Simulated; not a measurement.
# YOs2Si2, PBE +U with spin-orbit coupling: a self-consistent calculation at fixed positions

Program: an electronic-structure code (development build), plane waves with its own PAW datasets. The cell matches entry 1538234 of the Crystallography Open Database, at 0.984 times its volume per atom.

## Input

Lengths are in Å, energies in eV and positions fractional. Keys for the starting density, mixing and convergence are left out.

```yaml
crystal:
  lattice:
    - [0.0, 4.112705, 0.0]
    - [4.112705, 0.0, 0.0]
    - [2.056352, 2.056352, -4.818808]
  atoms:
    - { symbol: "Y", position: [0.0, 0.0, 0.0] }
    - { symbol: Os, position: [0.75, 0.25, 0.5] }
    - { symbol: Os, position: [0.25, 0.75, 0.5] }
    - { symbol: Si, position: [0.375, 0.375, 0.25] }
    - { symbol: Si, position: [0.625, 0.625, 0.75] }
kpoints:
  mp_grid: { grid: [5, 5, 4], shift: [0.0, 0.0, 0.5] }
magnetization:
  noncollinear: true
  spin_orbit: true
scf:
  occupations: { method: fermi_dirac, width: 0.0389 }
hamiltonian:
  pseudopotentials: { kind: paw_fr }
  xc: pbe
  hubbard:
    projectors: all-electron-ortho-atomic
    sites: [{ species: Os, l: d, u_eff: 7.04 }]
basis:
  ecutwfc: 420
```

## Result

- Free energy: -27938.9503 eV per cell, -5587.7901 eV per atom (its zero depends on the PAW datasets)
- Energy extrapolated to zero smearing: -27938.9445 eV per cell
- Valence electrons: 51
- k-points at the start of the run: 30
- Spin: spinor wavefunctions, with every site's spin moment under 0.01 μB

Electrons near each atom are the smooth valence density's integral over a sphere (radii in Å: Y 1.40, Os 1.40, Si 1.40). The spheres may overlap, only waves up to 11 Å⁻¹ are summed, and the values aren't ionic charges.

| Atom | Electrons |
|---|---|
| Y 1 | 8.84 |
| Os 2 | 15.34 |
| Os 3 | 15.34 |
| Si 4 | 4.14 |
| Si 5 | 4.14 |

Eigenvalues of the Hubbard occupation matrices (spin and orbital together):

- Os 2 5d: 0.57 0.57 0.73 0.73 0.76 0.76 0.83 0.83 0.85 0.85
- Os 3 5d: 0.57 0.57 0.73 0.73 0.76 0.76 0.83 0.83 0.85 0.85

Long-wave Fourier components of the smooth valence density, as its integral over the cell times exp(-iG·r), in electrons:

| h k l | d, Å | Re | Im |
|---|---|---|---|
| 0 0 1 | 4.819 | -17.8 | 0.00 |
| 0 1 0 | 3.783 | 4.06 | 0.00 |
| 0 1 1 | 3.783 | 4.06 | 0.00 |
| 1 0 0 | 3.783 | 4.06 | 0.00 |
| 1 0 1 | 3.783 | 4.06 | 0.00 |
| 1 1 1 | 2.908 | -10.8 | 0.00 |
| 1 -1 0 | 2.908 | -10.8 | 0.00 |
| 0 1 2 | 2.532 | 5.01 | 0.00 |
| 0 1 -1 | 2.532 | 5.00 | 0.00 |
| 1 0 2 | 2.532 | 5.01 | 0.00 |
| 1 0 -1 | 2.532 | 5.00 | 0.00 |
| 1 1 0 | 2.490 | 18.7 | 0.00 |
| 1 1 2 | 2.490 | 18.8 | 0.00 |
| 1 -1 1 | 2.490 | 18.7 | 0.00 |

A later search on this cell and these settings reached a lower state, so the state above isn't the ground state.
